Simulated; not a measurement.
# Hg2Sr, r2SCAN: a self-consistent calculation at fixed positions

Program: an electronic-structure code (development build), plane waves with its own PAW datasets. The cell is a crystal's, with a point defect. It was generated, and needn't be a real material.

## Input

Lengths are in Å, energies in eV and positions fractional. Keys for the starting density, mixing and convergence are left out.

```yaml
crystal:
  lattice:
    - [4.96266, -0.003221, -0.003309]
    - [-2.48412, 4.302294, -0.003291]
    - [-0.002597, -0.004482, 3.906818]
  atoms:
    - { symbol: Hg, position: [0.328116, 0.687247, 0.538049] }
    - { symbol: Sr, position: [0.643606, 0.321584, 0.493468] }
    - { symbol: Hg, position: [0.991863, 0.027967, 0.007479] }
kpoints:
  mp_grid: { grid: [4, 4, 5], shift: [0.0, 0.5, 0.5] }
magnetization:
  spin_polarized: false
scf:
  occupations: { method: fermi_dirac }
  lower_state_search: "off"
hamiltonian:
  pseudopotentials: { kind: paw }
  xc: r2scan
basis:
  ecutwfc: 500
```

## Result

- Free energy: -31211.2089 eV per cell, -10403.7363 eV per atom (its zero depends on the PAW datasets)
- Energy extrapolated to zero smearing: -31211.1871 eV per cell
- Valence electrons: 50
- k-points at the start of the run: 40
- Spin: not polarised

Electrons near each atom are the smooth valence density's integral over a sphere (radii in Å: Hg 1.40, Sr 1.40). The spheres may overlap, only waves up to 11 Å⁻¹ are summed, and the values aren't ionic charges.

| Atom | Electrons |
|---|---|
| Hg 1 | 18.71 |
| Sr 2 | 8.14 |
| Hg 3 | 18.58 |

Long-wave Fourier components of the smooth valence density, as its integral over the cell times exp(-iG·r), in electrons:

| h k l | d, Å | Re | Im |
|---|---|---|---|
| 1 -1 0 | 4.301 | 2.56 | 9.98 |
| 0 1 0 | 4.301 | 6.68 | 6.03 |
| 1 0 0 | 4.296 | 4.33 | -8.07 |
| 0 0 1 | 3.907 | -5.62 | 2.57 |
| 0 1 -1 | 2.895 | 21.3 | -7.43 |
| 1 0 -1 | 2.894 | 17.7 | 9.30 |
| 1 -1 -1 | 2.892 | 23.4 | -0.08 |
| 1 -1 1 | 2.892 | 18.9 | -4.65 |
| 0 1 1 | 2.889 | 15.4 | -10.6 |
| 1 0 1 | 2.887 | 23.0 | 5.67 |
| 1 -2 0 | 2.484 | 23.0 | 7.06 |
| 2 -1 0 | 2.481 | 23.6 | 5.61 |
| 1 1 0 | 2.481 | 24.1 | -1.54 |
| 2 -2 0 | 2.151 | 4.42 | -2.52 |

This state isn't known to be the ground state.
